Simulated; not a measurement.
# Sn2Cd2S8Li4, r2SCAN: a self-consistent calculation at fixed positions

Program: an electronic-structure code (development build), plane waves with its own PAW datasets. The cell is a known structure type with other elements put in, at an estimated volume, with no exact symmetry. It was generated, and needn't be a real material.

## Input

Lengths are in Å, energies in eV and positions fractional. Keys for the starting density, mixing and convergence are left out.

```yaml
crystal:
  lattice:
    - [8.12908345, -0.03715755, -0.01940965]
    - [-0.03254746, 6.9886075, -0.02175677]
    - [-0.01583066, -0.02025928, 6.66787383]
  atoms:
    - { symbol: Sn, position: [0.492507, 0.184852, 0.803893] }
    - { symbol: Sn, position: [0.996336, 0.847368, 0.304837] }
    - { symbol: Cd, position: [0.504154, 0.848724, 0.292713] }
    - { symbol: Cd, position: [0.025879, 0.16508, 0.812082] }
    - { symbol: S, position: [0.500566, 0.198951, 0.172408] }
    - { symbol: S, position: [0.990868, 0.810756, 0.649656] }
    - { symbol: S, position: [0.517936, 0.821643, 0.703025] }
    - { symbol: S, position: [0.003928, 0.142089, 0.189796] }
    - { symbol: S, position: [0.254799, 0.336631, 0.670782] }
    - { symbol: S, position: [0.230374, 0.665582, 0.175598] }
    - { symbol: S, position: [0.724895, 0.362094, 0.687863] }
    - { symbol: S, position: [0.772961, 0.679524, 0.193577] }
    - { symbol: Li, position: [0.261994, 0.32667, 0.283739] }
    - { symbol: Li, position: [0.259048, 0.668142, 0.790743] }
    - { symbol: Li, position: [0.754704, 0.326026, 0.32989] }
    - { symbol: Li, position: [0.735749, 0.668395, 0.784458] }
kpoints:
  mp_grid: { grid: [3, 3, 3], shift: [0.5, 0.0, 0.5] }
magnetization:
  spin_polarized: false
scf:
  occupations: { method: gaussian, width: 0.0112 }
  lower_state_search: "off"
hamiltonian:
  pseudopotentials: { kind: paw }
  xc: r2scan
basis:
  ecutwfc: 500
```

## Result

- Free energy: -36695.3381 eV per cell, -2293.4586 eV per atom (its zero depends on the PAW datasets)
- Energy extrapolated to zero smearing: -36695.3381 eV per cell
- Valence electrons: 128
- k-points at the start of the run: 14
- Spin: not polarised

Electrons near each atom are the smooth valence density's integral over a sphere (radii in Å: Sn 1.40, Cd 1.40, S 1.32, Li 1.40). The spheres may overlap, only waves up to 11 Å⁻¹ are summed, and the values aren't ionic charges.

| Atom | Electrons |
|---|---|
| Sn 1 | 12.25 |
| Sn 2 | 12.63 |
| Cd 3 | 18.60 |
| Cd 4 | 18.66 |
| S 5 | 5.37 |
| S 6 | 5.40 |
| S 7 | 5.29 |
| S 8 | 5.52 |
| S 9 | 5.41 |
| S 10 | 5.33 |
| S 11 | 5.36 |
| S 12 | 5.44 |
| Li 13 | 2.83 |
| Li 14 | 2.72 |
| Li 15 | 2.68 |
| Li 16 | 3.12 |

Long-wave Fourier components of the smooth valence density, as the integral over the cell of the density times exp(-iG·r), in electrons:

| h k l | d, Å | Re | Im |
|---|---|---|---|
| 1 0 0 | 8.129 | -0.30 | -2.06 |
| 0 1 0 | 6.988 | 25.0 | -0.65 |
| 0 0 1 | 6.668 | 0.93 | -0.89 |
| 1 -1 0 | 5.324 | 6.90 | 5.42 |
| 1 1 0 | 5.275 | -2.90 | -7.75 |
| 1 0 -1 | 5.168 | -0.21 | -10.6 |
| 1 0 1 | 5.143 | 5.02 | 5.57 |
| 0 1 -1 | 4.839 | -35.2 | -8.70 |
| 0 1 1 | 4.809 | 36.8 | -18.7 |
| 1 -1 1 | 4.163 | 3.63 | 10.3 |
| 1 -1 -1 | 4.157 | 0.40 | -6.90 |
| 1 1 -1 | 4.153 | -1.49 | -6.28 |
| 1 1 1 | 4.121 | 4.47 | 2.22 |
| 2 0 0 | 4.064 | 42.0 | -5.66 |

This state isn't known to be the ground state.
